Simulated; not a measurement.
# S4Nb2Na2, RPBE +U: a self-consistent calculation at fixed positions

Program: an electronic-structure code (development build), plane waves with its own PAW datasets. The cell is strained, with displaced atoms. It was generated, and needn't be a real material.

## Input

Lengths are in Å, energies in eV and positions fractional. Keys for the starting density, mixing and convergence are left out.

```yaml
crystal:
  lattice:
    - [1.820672, 2.917901, -0.023239]
    - [-1.663543, 2.827182, -0.153354]
    - [0.561279, -0.43981, 14.776311]
  atoms:
    - { symbol: S, position: [0.325544, 0.424619, 0.13876] }
    - { symbol: S, position: [0.726557, 0.709225, 0.639455] }
    - { symbol: S, position: [0.347707, 0.311425, 0.367488] }
    - { symbol: S, position: [0.671752, 0.680775, 0.862586] }
    - { symbol: Nb, position: [0.978509, 0.05912, 0.233435] }
    - { symbol: Nb, position: [0.976382, 0.008052, 0.742446] }
    - { symbol: Na, position: [0.999464, 0.009001, 0.98879] }
    - { symbol: Na, position: [0.004595, 0.977313, 0.509294] }
kpoints:
  mp_grid: { grid: [6, 6, 2], shift: [0.0, 0.5, 0.5] }
magnetization:
  spin_polarized: true
scf:
  occupations: { method: fermi_dirac }
hamiltonian:
  pseudopotentials: { kind: paw }
  xc: rpbe
  hubbard:
    projectors: all-electron-ortho-atomic
    sites: [{ species: Nb, l: d, u_eff: 2.36 }]
    double_counting: amf
basis:
  ecutwfc: 420
```

## Result

- Free energy: -15725.2694 eV per cell, -1965.6587 eV per atom (its zero depends on the PAW datasets)
- Energy extrapolated to zero smearing: -15725.2591 eV per cell
- Valence electrons: 68
- k-points at the start of the run: 36
- Spin: collinear, with every site's spin moment under 0.01 μB

Electrons near each atom are the smooth valence density's integral over a sphere (radii in Å: S 1.32, Nb 1.40, Na 1.40). The spheres may overlap, only waves up to 11 Å⁻¹ are summed, and the values aren't ionic charges.

| Atom | Electrons |
|---|---|
| S 1 | 5.68 |
| S 2 | 5.74 |
| S 3 | 5.29 |
| S 4 | 5.44 |
| Nb 5 | 11.40 |
| Nb 6 | 11.51 |
| Na 7 | 8.36 |
| Na 8 | 8.38 |

Long-wave Fourier components of the smooth valence density, as the integral over the cell of the density times exp(-iG·r), in electrons:

| h k l | d, Å | Re | Im |
|---|---|---|---|
| 0 0 1 | 14.723 | 0.58 | 1.30 |
| 0 0 2 | 7.361 | -9.28 | -3.09 |
| 0 0 3 | 4.908 | -1.89 | 2.14 |
| 0 0 4 | 3.681 | 15.7 | 5.96 |
| 1 0 0 | 3.048 | 22.6 | 2.23 |
| 1 0 1 | 3.005 | -7.27 | 1.71 |
| 1 0 -1 | 2.964 | 7.19 | -1.69 |
| 0 0 5 | 2.945 | 1.93 | 4.67 |
| 0 1 0 | 2.898 | 20.8 | -0.84 |
| 0 1 -1 | 2.897 | 7.45 | -3.23 |
| 1 1 0 | 2.865 | 20.5 | 1.14 |
| 1 0 2 | 2.851 | 1.37 | -5.03 |
| 1 1 -1 | 2.847 | -1.57 | -0.85 |
| 0 1 1 | 2.792 | -8.23 | 1.42 |

This state isn't known to be the ground state.
